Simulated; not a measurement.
# Ca4B4Ge4, a composed functional: a self-consistent calculation at fixed positions

Program: an electronic-structure code (development build), plane waves with its own PAW datasets. The cell is a known structure type with other elements put in, at an estimated volume. It was generated, and needn't be a real material.

## Input

Lengths are in Å, energies in eV and positions fractional. Keys for the starting density, mixing and convergence are left out.

```yaml
crystal:
  lattice:
    - [3.982956, 0.0, 0.0]
    - [-1.991478, 3.449343, 0.0]
    - [0.0, 0.0, 16.323048]
  atoms:
    - { symbol: Ca, position: [0.0, 0.0, 0.25] }
    - { symbol: Ca, position: [0.0, 0.0, 0.75] }
    - { symbol: B, position: [0.3333, 0.6667, 0.1467] }
    - { symbol: B, position: [0.6666, 0.3333, 0.6467] }
    - { symbol: B, position: [0.3333, 0.6667, 0.3533] }
    - { symbol: B, position: [0.6667, 0.3334, 0.8533] }
    - { symbol: Ge, position: [0.3333, 0.6667, 0.6145] }
    - { symbol: Ge, position: [0.6666, 0.3333, 0.1145] }
    - { symbol: Ge, position: [0.3333, 0.6667, 0.8855] }
    - { symbol: Ge, position: [0.6667, 0.3334, 0.3855] }
    - { symbol: Ca, position: [0.0, 0.0, 0.0] }
    - { symbol: Ca, position: [0.0, 0.0, 0.5] }
kpoints:
  mp_grid: { grid: [5, 5, 2], shift: [0.0, 0.0, 0.5] }
magnetization:
  spin_polarized: false
scf:
  occupations: { method: fermi_dirac }
  lower_state_search: "off"
hamiltonian:
  pseudopotentials: { kind: paw }
  xc: { exchange: r2scan, correlation: pbesol }
basis:
  ecutwfc: 500
```

## Result

- Free energy: -25163.6195 eV per cell, -2096.9683 eV per atom (its zero depends on the PAW datasets)
- Energy extrapolated to zero smearing: -25163.5507 eV per cell
- Valence electrons: 108
- k-points at the start of the run: 15
- Spin: not polarised

Electrons near each atom are the smooth valence density's integral over a sphere (radii in Å: Ca 1.40, B 1.15, Ge 1.40). The spheres may overlap, only waves up to 11 Å⁻¹ are summed, and the values aren't ionic charges.

| Atom | Electrons |
|---|---|
| Ca 1 | 8.49 |
| Ca 2 | 8.49 |
| B 3 | 2.45 |
| B 4 | 2.45 |
| B 5 | 2.45 |
| B 6 | 2.45 |
| Ge 7 | 13.03 |
| Ge 8 | 13.03 |
| Ge 9 | 13.03 |
| Ge 10 | 13.03 |
| Ca 11 | 8.47 |
| Ca 12 | 8.47 |

Long-wave Fourier components of the smooth valence density, as its integral over the cell times exp(-iG·r), in electrons:

| h k l | d, Å | Re | Im |
|---|---|---|---|
| 0 0 2 | 8.162 | 3.98 | 0.00 |
| 0 0 4 | 4.081 | -21.7 | 0.00 |
| 0 1 0 | 3.449 | 0.45 | 0.00 |
| 1 0 0 | 3.449 | 0.45 | 0.00 |
| 1 -1 0 | 3.449 | 0.44 | -0.01 |
| 0 1 1 | 3.375 | -19.0 | 0.00 |
| 0 1 -1 | 3.375 | 19.0 | -0.01 |
| 1 0 1 | 3.375 | 19.0 | 0.00 |
| 1 0 -1 | 3.375 | -19.0 | -0.01 |
| 1 -1 1 | 3.375 | -19.0 | -0.01 |
| 1 -1 -1 | 3.375 | 19.0 | 0.01 |
| 0 1 2 | 3.177 | -1.92 | -0.01 |
| 0 1 -2 | 3.177 | -1.91 | 0.01 |
| 1 0 2 | 3.177 | -1.92 | 0.01 |

This state isn't known to be the ground state.
